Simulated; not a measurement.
# Al2Nd4, a composed functional: a self-consistent calculation at fixed positions

Program: an electronic-structure code (development build), plane waves with its own PAW datasets. The cell matches entry 1524488 of the Crystallography Open Database, at 0.995 times its volume per atom.

## Input

Lengths are in Å, energies in eV and positions fractional. Keys for the starting density, mixing and convergence are left out.

```yaml
crystal:
  lattice:
    - [0.0, 3.99407926, 3.99407926]
    - [3.99407926, 0.0, 3.99407926]
    - [3.99407926, 3.99407926, 0.0]
  atoms:
    - { symbol: Al, position: [0.0, 0.0, 0.0] }
    - { symbol: Al, position: [0.25, 0.25, 0.25] }
    - { symbol: Nd, position: [0.625, 0.625, 0.625] }
    - { symbol: Nd, position: [0.125, 0.625, 0.625] }
    - { symbol: Nd, position: [0.625, 0.625, 0.125] }
    - { symbol: Nd, position: [0.625, 0.125, 0.625] }
kpoints:
  mp_grid: { grid: [4, 4, 4], shift: [0.0, 0.0, 0.0] }
magnetization:
  spin_polarized: false
scf:
  occupations: { method: fermi_dirac }
  lower_state_search: standard
hamiltonian:
  pseudopotentials: { kind: paw }
  xc: { exchange: r2scan, correlation: pbesol }
basis:
  ecutwfc: 500
```

## Result

- Free energy: -30496.7350 eV per cell, -5082.7892 eV per atom (its zero depends on the PAW datasets)
- Energy extrapolated to zero smearing: -30496.4296 eV per cell
- Valence electrons: 62
- k-points at the start of the run: 8
- Spin: not polarised

Electrons near each atom are the smooth valence density's integral over a sphere (radii in Å: Al 1.40, Nd 1.40). The spheres may overlap, only waves up to 11 Å⁻¹ are summed, and the values aren't ionic charges.

| Atom | Electrons |
|---|---|
| Al 1 | 1.95 |
| Al 2 | 1.95 |
| Nd 3 | 12.16 |
| Nd 4 | 12.16 |
| Nd 5 | 12.16 |
| Nd 6 | 12.16 |

Long-wave Fourier components of the smooth valence density, as the integral over the cell of the density times exp(-iG·r), in electrons:

| h k l | d, Å | Re | Im |
|---|---|---|---|
| 0 0 1 | 4.612 | -12.5 | 12.5 |
| 0 1 0 | 4.612 | -12.5 | 12.5 |
| 1 0 0 | 4.612 | -12.5 | 12.5 |
| 1 1 1 | 4.612 | -12.5 | -12.5 |
| 0 1 -1 | 2.824 | 0.95 | 0.00 |
| 1 0 -1 | 2.824 | 0.95 | 0.00 |
| 1 1 2 | 2.824 | 0.95 | 0.00 |
| 1 2 1 | 2.824 | 0.95 | 0.00 |
| 1 -1 0 | 2.824 | 0.95 | 0.00 |
| 2 1 1 | 2.824 | 0.95 | 0.00 |
| 0 1 2 | 2.409 | 6.46 | 6.46 |
| 0 2 1 | 2.409 | 6.46 | 6.46 |
| 1 0 2 | 2.409 | 6.46 | 6.46 |
| 1 1 -1 | 2.409 | 6.46 | -6.46 |

This state isn't known to be the ground state. Spin polarisation was switched off, and a magnetic state may lie much lower.
